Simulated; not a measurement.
# TaSn3, r2SCAN: a self-consistent calculation at fixed positions

Program: an electronic-structure code (development build), plane waves with its own PAW datasets. The cell is a known structure type with other elements put in, then strained and with its atoms displaced. It was generated, and needn't be a real material.

## Input

Lengths are in Å, energies in eV and positions fractional. Keys for the starting density, mixing and convergence are left out.

```yaml
crystal:
  lattice:
    - [4.35621, 0.02986, -0.072915]
    - [0.02986, 4.393657, -0.011454]
    - [-0.072915, -0.011454, 4.521996]
  atoms:
    - { symbol: Ta, position: [0.972048, 0.978188, 0.980368] }
    - { symbol: Sn, position: [0.061467, 0.450851, 0.558494] }
    - { symbol: Sn, position: [0.426962, 0.075579, 0.497113] }
    - { symbol: Sn, position: [0.516933, 0.459325, 0.92761] }
kpoints:
  mp_grid: { grid: [4, 4, 4], shift: [0.5, 0.0, 0.0] }
magnetization:
  spin_polarized: false
scf:
  occupations: { method: gaussian, width: 0.1102 }
  lower_state_search: "off"
hamiltonian:
  pseudopotentials: { kind: paw }
  xc: r2scan
basis:
  ecutwfc: 500
```

## Result

- Free energy: -28054.2237 eV per cell, -7013.5559 eV per atom (its zero depends on the PAW datasets)
- Energy extrapolated to zero smearing: -28054.2148 eV per cell
- Valence electrons: 55
- k-points at the start of the run: 32
- Spin: not polarised

Electrons near each atom are the smooth valence density's integral over a sphere (radii in Å: Ta 1.40, Sn 1.40). The spheres may overlap, only waves up to 11 Å⁻¹ are summed, and the values aren't ionic charges.

| Atom | Electrons |
|---|---|
| Ta 1 | 11.03 |
| Sn 2 | 12.75 |
| Sn 3 | 12.69 |
| Sn 4 | 12.56 |

Long-wave Fourier components of the smooth valence density, as its integral over the cell times exp(-iG·r), in electrons:

| h k l | d, Å | Re | Im |
|---|---|---|---|
| 0 0 1 | 4.520 | -1.81 | 9.56 |
| 0 1 0 | 4.393 | -1.77 | -9.46 |
| 1 0 0 | 4.354 | -1.12 | -5.89 |
| 1 0 -1 | 3.189 | -1.13 | 8.73 |
| 0 1 -1 | 3.158 | -2.36 | 11.1 |
| 0 1 1 | 3.143 | 1.06 | -0.50 |
| 1 1 0 | 3.114 | -2.07 | 4.09 |
| 1 0 1 | 3.086 | -0.12 | 8.79 |
| 1 -1 0 | 3.072 | 3.12 | -4.02 |
| 1 1 -1 | 2.597 | 26.1 | 0.57 |
| 1 -1 -1 | 2.564 | 20.9 | -2.31 |
| 1 1 1 | 2.533 | 23.6 | 3.15 |
| 1 -1 1 | 2.518 | 19.2 | 1.15 |
| 0 0 2 | 2.260 | 18.5 | 2.04 |

This state isn't known to be the ground state.
